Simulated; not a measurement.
# Fe4Sb4, PBE: a self-consistent calculation at fixed positions

Program: an electronic-structure code (development build), plane waves with its own PAW datasets. The cell is strained, with displaced atoms. It was generated, and needn't be a real material.

## Input

Lengths are in Å, energies in eV and positions fractional. Keys for the starting density, mixing and convergence are left out.

```yaml
crystal:
  lattice:
    - [6.051143, 3.40473, 0.094271]
    - [-2.068172, 3.49328, 0.038045]
    - [0.035522, 0.076017, 4.979172]
  atoms:
    - { symbol: Fe, position: [0.004772, 0.005873, 0.95177] }
    - { symbol: Fe, position: [0.519398, 0.515225, 0.996937] }
    - { symbol: Fe, position: [0.959007, 0.003155, 0.519586] }
    - { symbol: Fe, position: [0.506442, 0.441519, 0.509023] }
    - { symbol: Sb, position: [0.169656, 0.458168, 0.250733] }
    - { symbol: Sb, position: [0.637883, 0.002576, 0.210268] }
    - { symbol: Sb, position: [0.352396, 0.934359, 0.717328] }
    - { symbol: Sb, position: [0.875845, 0.439578, 0.749575] }
kpoints:
  mp_grid: { grid: [3, 5, 4], shift: [0.5, 0.5, 0.0] }
magnetization:
  spin_polarized: false
scf:
  occupations: { method: fermi_dirac }
  lower_state_search: "off"
hamiltonian:
  pseudopotentials: { kind: paw }
  xc: pbe
basis:
  ecutwfc: 420
```

## Result

- Free energy: -43856.6125 eV per cell, -5482.0766 eV per atom (its zero depends on the PAW datasets)
- Energy extrapolated to zero smearing: -43856.4110 eV per cell
- Valence electrons: 124
- k-points at the start of the run: 31
- Spin: not polarised

Electrons near each atom are the smooth valence density's integral over a sphere (radii in Å: Fe 1.40, Sb 1.40). The spheres may overlap, only waves up to 11 Å⁻¹ are summed, and the values aren't ionic charges.

| Atom | Electrons |
|---|---|
| Fe 1 | 16.22 |
| Fe 2 | 16.10 |
| Fe 3 | 16.21 |
| Fe 4 | 16.00 |
| Sb 5 | 13.14 |
| Sb 6 | 13.34 |
| Sb 7 | 13.28 |
| Sb 8 | 13.59 |

Long-wave Fourier components of the smooth valence density, as its integral over the cell times exp(-iG·r), in electrons:

| h k l | d, Å | Re | Im |
|---|---|---|---|
| 1 0 0 | 6.939 | -1.09 | 3.01 |
| 0 0 1 | 4.977 | -0.06 | 7.12 |
| 1 0 1 | 4.098 | -1.44 | 8.71 |
| 0 1 0 | 4.058 | 1.17 | -6.97 |
| 1 0 -1 | 3.992 | 0.49 | -6.19 |
| 1 -1 0 | 3.538 | 21.6 | 6.73 |
| 2 0 0 | 3.470 | 38.0 | 2.68 |
| 1 1 0 | 3.469 | 28.9 | -0.61 |
| 0 1 1 | 3.176 | -2.95 | 8.38 |
| 0 1 -1 | 3.115 | 1.69 | 0.60 |
| 1 1 1 | 2.888 | 27.6 | 5.28 |
| 1 -1 -1 | 2.888 | -20.7 | 5.73 |
| 2 0 1 | 2.884 | -31.6 | -2.70 |
| 1 -1 1 | 2.880 | 22.8 | 1.52 |

This state isn't known to be the ground state.
